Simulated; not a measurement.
# Mn2C2O6, r2SCAN: a self-consistent calculation at fixed positions

Program: an electronic-structure code (development build), plane waves with its own PAW datasets. The cell is strained, with displaced atoms. It was generated, and needn't be a real material.

## Input

Lengths are in Å, energies in eV and positions fractional. Keys for the starting density, mixing and convergence are left out.

```yaml
crystal:
  lattice:
    - [4.917608, 0.003118, -0.005835]
    - [-2.456103, 4.263741, 0.006299]
    - [-0.008174, -2.839265, 5.378538]
  atoms:
    - { symbol: Mn, position: [0.008931, 0.995769, 0.020047] }
    - { symbol: Mn, position: [0.504329, 0.030603, 0.51783] }
    - { symbol: C, position: [0.241284, 0.52717, 0.748354] }
    - { symbol: C, position: [0.70974, 0.490057, 0.247767] }
    - { symbol: O, position: [0.548038, 0.520364, 0.768852] }
    - { symbol: O, position: [0.261748, 0.78439, 0.733154] }
    - { symbol: O, position: [0.999846, 0.215859, 0.734019] }
    - { symbol: O, position: [0.481901, 0.516745, 0.258254] }
    - { symbol: O, position: [0.746755, 0.229847, 0.259102] }
    - { symbol: O, position: [0.010666, 0.810738, 0.236815] }
kpoints:
  mp_grid: { grid: [5, 5, 4], shift: [0.5, 0.0, 0.5] }
magnetization:
  spin_polarized: false
scf:
  occupations: { method: gaussian, width: 0.0216 }
  lower_state_search: "off"
hamiltonian:
  pseudopotentials: { kind: paw }
  xc: r2scan
basis:
  ecutwfc: 500
```

## Result

- Free energy: -11713.7570 eV per cell, -1171.3757 eV per atom (its zero depends on the PAW datasets)
- Energy extrapolated to zero smearing: -11713.7551 eV per cell
- Valence electrons: 74
- k-points at the start of the run: 50
- Spin: not polarised

Electrons near each atom are the smooth valence density's integral over a sphere (radii in Å: Mn 1.40, C 1.06, O 0.95). The spheres may overlap, only waves up to 11 Å⁻¹ are summed, and the values aren't ionic charges.

| Atom | Electrons |
|---|---|
| Mn 1 | 14.25 |
| Mn 2 | 14.00 |
| C 3 | 5.09 |
| C 4 | 5.22 |
| O 5 | 5.68 |
| O 6 | 5.96 |
| O 7 | 5.81 |
| O 8 | 6.07 |
| O 9 | 5.76 |
| O 10 | 5.69 |

Long-wave Fourier components of the smooth valence density, as its integral over the cell times exp(-iG·r), in electrons:

| h k l | d, Å | Re | Im |
|---|---|---|---|
| 0 0 1 | 5.381 | -0.65 | -0.21 |
| 0 1 -1 | 4.122 | 0.43 | 3.91 |
| 1 0 0 | 4.120 | -0.76 | 0.27 |
| 1 -1 0 | 4.120 | 2.63 | -2.84 |
| 0 1 0 | 3.774 | 12.8 | -0.80 |
| 1 0 -1 | 3.771 | 10.4 | 1.67 |
| 1 -1 1 | 3.762 | 12.8 | -4.18 |
| 1 -1 -1 | 2.933 | 30.4 | 3.47 |
| 0 1 -2 | 2.929 | 27.2 | 4.24 |
| 1 0 1 | 2.929 | 30.0 | -2.33 |
| 0 0 2 | 2.690 | -8.91 | -5.22 |
| 0 1 1 | 2.576 | -0.71 | 2.27 |
| 1 0 -2 | 2.575 | 2.07 | 2.26 |
| 1 -1 2 | 2.569 | -2.36 | -1.32 |

This state isn't known to be the ground state.
